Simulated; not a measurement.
# As4HgPd2, r2SCAN: a self-consistent calculation at fixed positions

Program: an electronic-structure code (development build), plane waves with its own PAW datasets. The cell is a known structure type with other elements put in, then strained and with its atoms displaced. It was generated, and needn't be a real material.

## Input

Lengths are in Å, energies in eV and positions fractional. Keys for the starting density, mixing and convergence are left out.

```yaml
crystal:
  lattice:
    - [0.034713, 5.539457, 0.031367]
    - [5.240408, 0.034713, -0.01502]
    - [2.652935, 2.754978, -5.585902]
  atoms:
    - { symbol: As, position: [0.452547, 0.47209, 0.69336] }
    - { symbol: As, position: [0.538399, 0.080593, 0.306056] }
    - { symbol: As, position: [0.93699, 0.877092, 0.699907] }
    - { symbol: As, position: [0.092157, 0.685522, 0.290335] }
    - { symbol: Hg, position: [0.031302, 0.048892, 0.986877] }
    - { symbol: Pd, position: [0.753216, 0.236576, 0.496629] }
    - { symbol: Pd, position: [0.560529, 0.556091, 0.940891] }
kpoints:
  mp_grid: { grid: [4, 4, 3], shift: [0.0, 0.0, 0.0] }
magnetization:
  spin_polarized: false
scf:
  occupations: { method: tetrahedron }
  lower_state_search: "off"
hamiltonian:
  pseudopotentials: { kind: paw }
  xc: r2scan
basis:
  ecutwfc: 500
```

## Result

- Free energy: -47254.5753 eV per cell, -6750.6536 eV per atom (its zero depends on the PAW datasets)
- Valence electrons: 116
- k-points at the start of the run: 26
- Spin: not polarised

Electrons near each atom are the smooth valence density's integral over a sphere (radii in Å: As 1.40, Hg 1.40, Pd 1.40). The spheres may overlap, only waves up to 11 Å⁻¹ are summed, and the values aren't ionic charges.

| Atom | Electrons |
|---|---|
| As 1 | 14.26 |
| As 2 | 13.87 |
| As 3 | 14.23 |
| As 4 | 13.98 |
| Hg 5 | 18.77 |
| Pd 6 | 17.50 |
| Pd 7 | 17.55 |

Long-wave Fourier components of the smooth valence density, as its integral over the cell times exp(-iG·r), in electrons:

| h k l | d, Å | Re | Im |
|---|---|---|---|
| 0 0 1 | 5.594 | -0.38 | 6.55 |
| 1 0 0 | 4.987 | 0.33 | 14.8 |
| 1 0 1 | 4.941 | -1.56 | -15.3 |
| 0 1 1 | 4.756 | -2.45 | -0.31 |
| 0 1 0 | 4.735 | 5.40 | -2.67 |
| 1 1 1 | 3.831 | 13.4 | -2.79 |
| 1 -1 0 | 3.782 | 16.0 | -9.45 |
| 1 1 0 | 3.167 | 39.9 | 17.8 |
| 1 1 2 | 3.155 | 29.5 | -40.7 |
| 1 -1 -1 | 3.151 | 40.6 | -39.1 |
| 1 -1 1 | 3.116 | 29.2 | 44.6 |
| 1 0 -1 | 3.110 | 9.04 | -7.74 |
| 1 0 2 | 3.077 | 2.76 | 7.74 |
| 0 1 2 | 3.046 | 3.21 | -20.8 |

This state isn't known to be the ground state.
